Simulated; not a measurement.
# Nb3CsO10Sr2, PBE: a self-consistent calculation at fixed positions

Program: an electronic-structure code (development build), plane waves with its own PAW datasets. The cell is strained, with displaced atoms. It was generated, and needn't be a real material.

## Input

Lengths are in Å, energies in eV and positions fractional. Keys for the starting density, mixing and convergence are left out.

```yaml
crystal:
  lattice:
    - [3.82146758, -0.01002801, -0.00185124]
    - [-0.01002801, 3.8769694, -0.05945959]
    - [-0.00730226, -0.23453952, 15.62506283]
  atoms:
    - { symbol: Nb, position: [0.95331972, 0.98848058, 0.28487873] }
    - { symbol: Nb, position: [0.98890482, 0.96785329, 0.70348644] }
    - { symbol: Cs, position: [0.53713491, 0.48446924, 0.49754867] }
    - { symbol: Nb, position: [0.00895315, 0.98543679, 0.00637494] }
    - { symbol: O, position: [0.02357649, 0.01706543, 0.13015921] }
    - { symbol: O, position: [0.02387363, 0.97290587, 0.87728915] }
    - { symbol: O, position: [0.02615746, 0.48426215, 0.99064127] }
    - { symbol: O, position: [0.50774053, 0.03522518, 0.00063833] }
    - { symbol: Sr, position: [0.49406279, 0.5018322, 0.15700259] }
    - { symbol: Sr, position: [0.48306059, 0.50459513, 0.85442861] }
    - { symbol: O, position: [0.98291152, 0.01350851, 0.39658941] }
    - { symbol: O, position: [0.99956811, 0.00943645, 0.6164552] }
    - { symbol: O, position: [0.9837739, 0.48354572, 0.26021075] }
    - { symbol: O, position: [0.53799758, 0.9873693, 0.26329098] }
    - { symbol: O, position: [0.97817887, 0.50655405, 0.73584904] }
    - { symbol: O, position: [0.5127244, 0.96454831, 0.7431446] }
kpoints:
  mp_grid: { grid: [5, 5, 2], shift: [0.0, 0.5, 0.5] }
magnetization:
  spin_polarized: false
scf:
  occupations: { method: gaussian, width: 0.0592 }
  lower_state_search: "off"
hamiltonian:
  pseudopotentials: { kind: paw }
  xc: pbe
basis:
  ecutwfc: 420
```

## Result

- Free energy: -32101.5887 eV per cell, -2006.3493 eV per atom (its zero depends on the PAW datasets)
- Energy extrapolated to zero smearing: -32101.5887 eV per cell
- Valence electrons: 128
- k-points at the start of the run: 25
- Spin: not polarised

Electrons near each atom are the smooth valence density's integral over a sphere (radii in Å: Nb 1.40, Cs 1.40, O 0.95, Sr 1.40). The spheres may overlap, only waves up to 11 Å⁻¹ are summed, and the values aren't ionic charges.

| Atom | Electrons |
|---|---|
| Nb 1 | 13.25 |
| Nb 2 | 14.34 |
| Cs 3 | 6.70 |
| Nb 4 | 12.40 |
| O 5 | 5.74 |
| O 6 | 5.67 |
| O 7 | 5.80 |
| O 8 | 5.83 |
| Sr 9 | 8.12 |
| Sr 10 | 8.06 |
| O 11 | 5.77 |
| O 12 | 6.57 |
| O 13 | 5.83 |
| O 14 | 6.05 |
| O 15 | 5.80 |
| O 16 | 5.79 |

Long-wave Fourier components of the smooth valence density, as its integral over the cell times exp(-iG·r), in electrons:

| h k l | d, Å | Re | Im |
|---|---|---|---|
| 0 0 1 | 15.620 | 18.3 | -0.64 |
| 0 0 2 | 7.810 | -16.2 | -0.94 |
| 0 0 3 | 5.207 | 16.5 | 2.08 |
| 0 0 4 | 3.905 | 22.2 | 5.11 |
| 0 1 0 | 3.876 | 28.7 | 2.04 |
| 1 0 0 | 3.821 | 28.8 | 3.99 |
| 0 1 -1 | 3.788 | 4.47 | 0.42 |
| 0 1 1 | 3.735 | -2.74 | -0.72 |
| 1 0 -1 | 3.713 | -2.52 | -5.33 |
| 1 0 1 | 3.711 | 3.55 | -4.50 |
| 0 1 -2 | 3.514 | -3.77 | -2.39 |
| 1 0 -2 | 3.434 | -3.31 | -2.71 |
| 1 0 2 | 3.431 | -4.95 | -7.05 |
| 0 1 2 | 3.430 | -4.64 | -6.31 |

This state isn't known to be the ground state.
